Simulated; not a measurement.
# Hg3Sr3O6, r2SCAN: a self-consistent calculation at fixed positions

Program: an electronic-structure code (development build), plane waves with its own PAW datasets. The cell is a slab in vacuum. It was generated, and needn't be a real material.

## Input

Lengths are in Å, energies in eV and positions fractional. Keys for the starting density, mixing and convergence are left out.

```yaml
crystal:
  lattice:
    - [19.583103, 0.0, 0.0]
    - [0.087279, 4.001072, 0.0]
    - [0.0, 0.0, 19.02458655]
  atoms:
    - { symbol: Hg, position: [0.671202, 0.29288, 0.44679026] }
    - { symbol: Hg, position: [0.344858, 0.747485, 0.51054225] }
    - { symbol: Hg, position: [0.015662, 0.245356, 0.55184242] }
    - { symbol: Sr, position: [0.169693, 0.279396, 0.44955868] }
    - { symbol: Sr, position: [0.84327, 0.734913, 0.50974326] }
    - { symbol: Sr, position: [0.51399, 0.240439, 0.55320974] }
    - { symbol: O, position: [0.118101, 0.25888, 0.55034402] }
    - { symbol: O, position: [0.774635, 0.295362, 0.44988835] }
    - { symbol: O, position: [0.446834, 0.735923, 0.50689529] }
    - { symbol: O, position: [0.910834, 0.240282, 0.55143777] }
    - { symbol: O, position: [0.237252, 0.743101, 0.51169494] }
    - { symbol: O, position: [0.569236, 0.267498, 0.44845807] }
kpoints:
  mp_grid: { grid: [1, 5, 1], shift: [0.0, 0.0, 0.0] }
magnetization:
  spin_polarized: false
scf:
  occupations: { method: fermi_dirac }
  lower_state_search: "off"
hamiltonian:
  pseudopotentials: { kind: paw }
  xc: r2scan
efield:
  axis: 3
  dipole_correction: true
  amplitude: 0.27
basis:
  ecutwfc: 500
```

## Result

- Free energy: -55557.0868 eV per cell, -4629.7572 eV per atom (its zero depends on the PAW datasets)
- Energy extrapolated to zero smearing: -55557.0753 eV per cell
- Valence electrons: 126
- k-points at the start of the run: 3
- Spin: not polarised

Electrons near each atom are the smooth valence density's integral over a sphere (radii in Å: Hg 1.40, Sr 1.40, O 0.95). The spheres may overlap, only waves up to 11 Å⁻¹ are summed, and the values aren't ionic charges.

| Atom | Electrons |
|---|---|
| Hg 1 | 18.73 |
| Hg 2 | 18.66 |
| Hg 3 | 18.69 |
| Sr 4 | 8.13 |
| Sr 5 | 7.98 |
| Sr 6 | 8.08 |
| O 7 | 5.58 |
| O 8 | 5.58 |
| O 9 | 5.58 |
| O 10 | 5.59 |
| O 11 | 5.49 |
| O 12 | 5.57 |

Long-wave Fourier components of the smooth valence density, as its integral over the cell times exp(-iG·r), in electrons:

| h k l | d, Å | Re | Im |
|---|---|---|---|
| 1 0 0 | 19.578 | -0.62 | -0.81 |
| 0 0 1 | 19.025 | -120 | 2.45 |
| 1 0 1 | 13.644 | 8.88 | 10.7 |
| 1 0 -1 | 13.644 | -6.69 | -7.40 |
| 2 0 0 | 9.789 | 1.70 | -3.28 |
| 0 0 2 | 9.512 | 103 | -4.78 |
| 2 0 1 | 8.704 | -9.19 | 15.6 |
| 2 0 -1 | 8.704 | 7.11 | -12.2 |
| 1 0 2 | 8.556 | -16.8 | -20.7 |
| 1 0 -2 | 8.556 | 12.0 | 12.6 |
| 2 0 2 | 6.822 | 14.2 | -22.6 |
| 2 0 -2 | 6.822 | -15.8 | 28.0 |
| 3 0 0 | 6.526 | 15.4 | -4.08 |
| 0 0 3 | 6.341 | -78.8 | 6.82 |

This state isn't known to be the ground state.
